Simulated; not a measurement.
# Os2P4, PBE: a self-consistent calculation at fixed positions

Program: an electronic-structure code (development build), plane waves with its own PAW datasets. The cell is strained, with displaced atoms. It was generated, and needn't be a real material.

## Input

Lengths are in Å, energies in eV and positions fractional. Keys for the starting density, mixing and convergence are left out.

```yaml
crystal:
  lattice:
    - [5.202287, -0.047768, 0.044762]
    - [-0.055269, 5.912845, 0.050251]
    - [0.025607, 0.024846, 2.978448]
  atoms:
    - { symbol: Os, position: [0.001065, 0.009183, 0.995746] }
    - { symbol: Os, position: [0.492347, 0.507766, 0.468863] }
    - { symbol: P, position: [0.158913, 0.374465, 0.99013] }
    - { symbol: P, position: [0.831123, 0.631596, 0.999083] }
    - { symbol: P, position: [0.672568, 0.143215, 0.48655] }
    - { symbol: P, position: [0.332686, 0.872998, 0.49332] }
kpoints:
  mp_grid: { grid: [4, 3, 6], shift: [0.5, 0.0, 0.5] }
magnetization:
  spin_polarized: false
scf:
  occupations: { method: fermi_dirac, width: 0.0806 }
  lower_state_search: "off"
hamiltonian:
  pseudopotentials: { kind: paw }
  xc: pbe
basis:
  ecutwfc: 420
```

## Result

- Free energy: -25794.8411 eV per cell, -4299.1402 eV per atom (its zero depends on the PAW datasets)
- Energy extrapolated to zero smearing: -25794.8408 eV per cell
- Valence electrons: 52
- k-points at the start of the run: 36
- Spin: not polarised

Electrons near each atom are the smooth valence density's integral over a sphere (radii in Å: Os 1.40, P 1.39). The spheres may overlap, only waves up to 11 Å⁻¹ are summed, and the values aren't ionic charges.

| Atom | Electrons |
|---|---|
| Os 1 | 15.25 |
| Os 2 | 15.26 |
| P 3 | 5.00 |
| P 4 | 4.92 |
| P 5 | 4.88 |
| P 6 | 4.89 |

Long-wave Fourier components of the smooth valence density, as the integral over the cell of the density times exp(-iG·r), in electrons:

| h k l | d, Å | Re | Im |
|---|---|---|---|
| 0 1 0 | 5.911 | -0.23 | -0.28 |
| 1 0 0 | 5.201 | 0.24 | -0.56 |
| 1 -1 0 | 3.942 | 18.8 | 1.58 |
| 1 1 0 | 3.869 | 19.0 | -0.91 |
| 0 0 1 | 2.978 | 0.19 | -1.66 |
| 0 2 0 | 2.956 | 17.0 | -1.86 |
| 0 1 1 | 2.678 | 12.4 | 0.88 |
| 0 1 -1 | 2.641 | 12.1 | -2.32 |
| 1 0 1 | 2.604 | 17.9 | 2.20 |
| 2 0 0 | 2.600 | 12.9 | 0.59 |
| 1 -2 0 | 2.591 | -3.77 | -0.55 |
| 1 0 -1 | 2.565 | 17.4 | -1.48 |
| 1 2 0 | 2.549 | 3.70 | -0.78 |
| 2 -1 0 | 2.397 | 2.32 | -0.52 |

This state isn't known to be the ground state.
